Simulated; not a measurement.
# P2CsDy2, PBE: a self-consistent calculation at fixed positions

Program: an electronic-structure code (development build), plane waves with its own PAW datasets. The cell is a known structure type with other elements put in, at an estimated volume. It was generated, and needn't be a real material.

## Input

Lengths are in Å, energies in eV and positions fractional. Keys for the starting density, mixing and convergence are left out.

```yaml
crystal:
  lattice:
    - [0.0, 4.52877375, 0.0]
    - [4.52877375, 0.0, 0.0]
    - [2.26438638, 2.26438638, -6.25190843]
  atoms:
    - { symbol: P, position: [0.375, 0.375, 0.25], spin: 0.0 }
    - { symbol: P, position: [0.625, 0.625, 0.75], spin: 0.0 }
    - { symbol: Cs, position: [0.0, 0.0, 0.0], spin: 0.0 }
    - { symbol: Dy, position: [0.75, 0.25, 0.5], spin: 5.0 }
    - { symbol: Dy, position: [0.25, 0.75, 0.5], spin: 5.0 }
kpoints:
  mp_grid: { grid: [4, 4, 3], shift: [0.5, 0.5, 0.0] }
magnetization:
  spin_polarized: true
scf:
  occupations: { method: methfessel_paxton, width: 0.0194 }
hamiltonian:
  pseudopotentials: { kind: paw }
  xc: pbe
basis:
  ecutwfc: 420
```

## Result

- Free energy: -28395.8510 eV per cell, -5679.1702 eV per atom (its zero depends on the PAW datasets)
- Energy extrapolated to zero smearing: -28395.8510 eV per cell
- Valence electrons: 59
- k-points at the start of the run: 24 (the crystal's symmetry wasn't imposed)
- Spin: collinear
- Total spin moment of the cell: about 9.5 μB

Electrons near each atom are the smooth valence density's integral over a sphere (radii in Å: P 1.39, Cs 1.40, Dy 1.40). The spheres may overlap, only waves up to 11 Å⁻¹ are summed, and the values aren't ionic charges. The spin moments are the program's own, from other spheres that don't overlap.

| Atom | Electrons | Spin moment, μB |
|---|---|---|
| P 1 | 4.60 | -0.01 |
| P 2 | 4.60 | -0.01 |
| Cs 3 | 6.73 | -0.01 |
| Dy 4 | 18.02 | 4.68 |
| Dy 5 | 18.02 | 4.68 |

Long-wave Fourier components of the smooth valence density, as its integral over the cell times exp(-iG·r), in electrons:

| h k l | d, Å | Re | Im |
|---|---|---|---|
| 0 0 1 | 6.252 | -28.3 | 0.00 |
| 0 1 0 | 4.258 | 0.52 | 0.00 |
| 1 0 0 | 4.258 | 0.51 | 0.00 |
| 0 1 1 | 4.258 | 0.51 | 0.00 |
| 1 0 1 | 4.258 | 0.52 | 0.00 |
| 1 -1 0 | 3.202 | -18.7 | 0.00 |
| 1 1 1 | 3.202 | -18.7 | 0.00 |
| 0 0 2 | 3.126 | 25.2 | 0.00 |
| 0 1 -1 | 3.067 | 6.08 | 0.00 |
| 1 0 -1 | 3.067 | 6.08 | 0.00 |
| 0 1 2 | 3.067 | 6.08 | 0.00 |
| 1 0 2 | 3.067 | 6.07 | 0.00 |
| 1 1 0 | 2.850 | 26.8 | 0.00 |
| 1 -1 1 | 2.850 | 26.8 | 0.00 |

A later search on this cell and these settings reached a state 1.8 meV per atom lower, so the state above isn't the ground state. An open f shell has many self-consistent states, and a run often ends in a higher one.
